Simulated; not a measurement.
# GeLa2I2Cd3Te3, r2SCAN: a self-consistent calculation at fixed positions

Program: an electronic-structure code (development build), plane waves with its own PAW datasets. The cell is a stack of two films. It was generated, and needn't be a real material.

## Input

Lengths are in Å, energies in eV and positions fractional. Keys for the starting density, mixing and convergence are left out.

```yaml
crystal:
  lattice:
    - [4.490386, 0.013944, 0.016253]
    - [2.233115, -3.915175, -0.011967]
    - [0.08178, 0.116745, 22.327093]
  atoms:
    - { symbol: Ge, position: [0.972598, 0.140751, 0.035228] }
    - { symbol: La, position: [0.295254, 0.467734, 0.108135] }
    - { symbol: La, position: [0.292198, 0.509667, 0.436886] }
    - { symbol: I, position: [0.666831, 0.789272, 0.206783] }
    - { symbol: I, position: [0.977842, 0.113746, 0.344345] }
    - { symbol: Cd, position: [0.983988, 0.548567, 0.554207] }
    - { symbol: Cd, position: [0.378438, 0.849856, 0.715694] }
    - { symbol: Cd, position: [0.652592, 0.204394, 0.889289] }
    - { symbol: Te, position: [0.378609, 0.843767, 0.597772] }
    - { symbol: Te, position: [0.666991, 0.209863, 0.761179] }
    - { symbol: Te, position: [0.981634, 0.547588, 0.931271] }
kpoints:
  mp_grid: { grid: [5, 5, 1], shift: [0.5, 0.5, 0.0] }
magnetization:
  spin_polarized: false
scf:
  occupations: { method: fermi_dirac, width: 0.0188 }
  lower_state_search: "off"
hamiltonian:
  pseudopotentials: { kind: paw }
  xc: r2scan
basis:
  ecutwfc: 500
```

## Result

- Free energy: -77682.8212 eV per cell, -7062.0747 eV per atom (its zero depends on the PAW datasets)
- Energy extrapolated to zero smearing: -77682.8146 eV per cell
- Valence electrons: 178
- k-points at the start of the run: 13
- Spin: not polarised

Electrons near each atom are the smooth valence density's integral over a sphere (radii in Å: Ge 1.40, La 1.40, I 1.40, Cd 1.40, Te 1.40). The spheres may overlap, only waves up to 11 Å⁻¹ are summed, and the values aren't ionic charges.

| Atom | Electrons |
|---|---|
| Ge 1 | 12.77 |
| La 2 | 8.16 |
| La 3 | 8.13 |
| I 4 | 15.12 |
| I 5 | 15.12 |
| Cd 6 | 18.90 |
| Cd 7 | 18.82 |
| Cd 8 | 18.76 |
| Te 9 | 14.27 |
| Te 10 | 14.21 |
| Te 11 | 14.12 |

Long-wave Fourier components of the smooth valence density, as its integral over the cell times exp(-iG·r), in electrons:

| h k l | d, Å | Re | Im |
|---|---|---|---|
| 0 0 1 | 22.326 | 1.98 | 26.1 |
| 0 0 2 | 11.163 | 2.17 | -3.73 |
| 0 0 3 | 7.442 | 3.92 | 13.9 |
| 0 0 4 | 5.581 | -3.70 | 0.85 |
| 0 0 5 | 4.465 | -6.13 | 36.5 |
| 0 1 0 | 3.922 | 4.88 | -1.29 |
| 1 0 0 | 3.907 | 6.51 | 10.2 |
| 1 1 0 | 3.887 | 4.47 | -7.61 |
| 0 1 -1 | 3.870 | 1.73 | -28.1 |
| 1 0 1 | 3.856 | 2.20 | 1.19 |
| 0 1 1 | 3.856 | 6.22 | -23.5 |
| 1 0 -1 | 3.841 | -2.87 | 45.2 |
| 1 1 1 | 3.830 | 7.13 | 24.1 |
| 1 1 -1 | 3.828 | 9.10 | 8.60 |

This state isn't known to be the ground state.
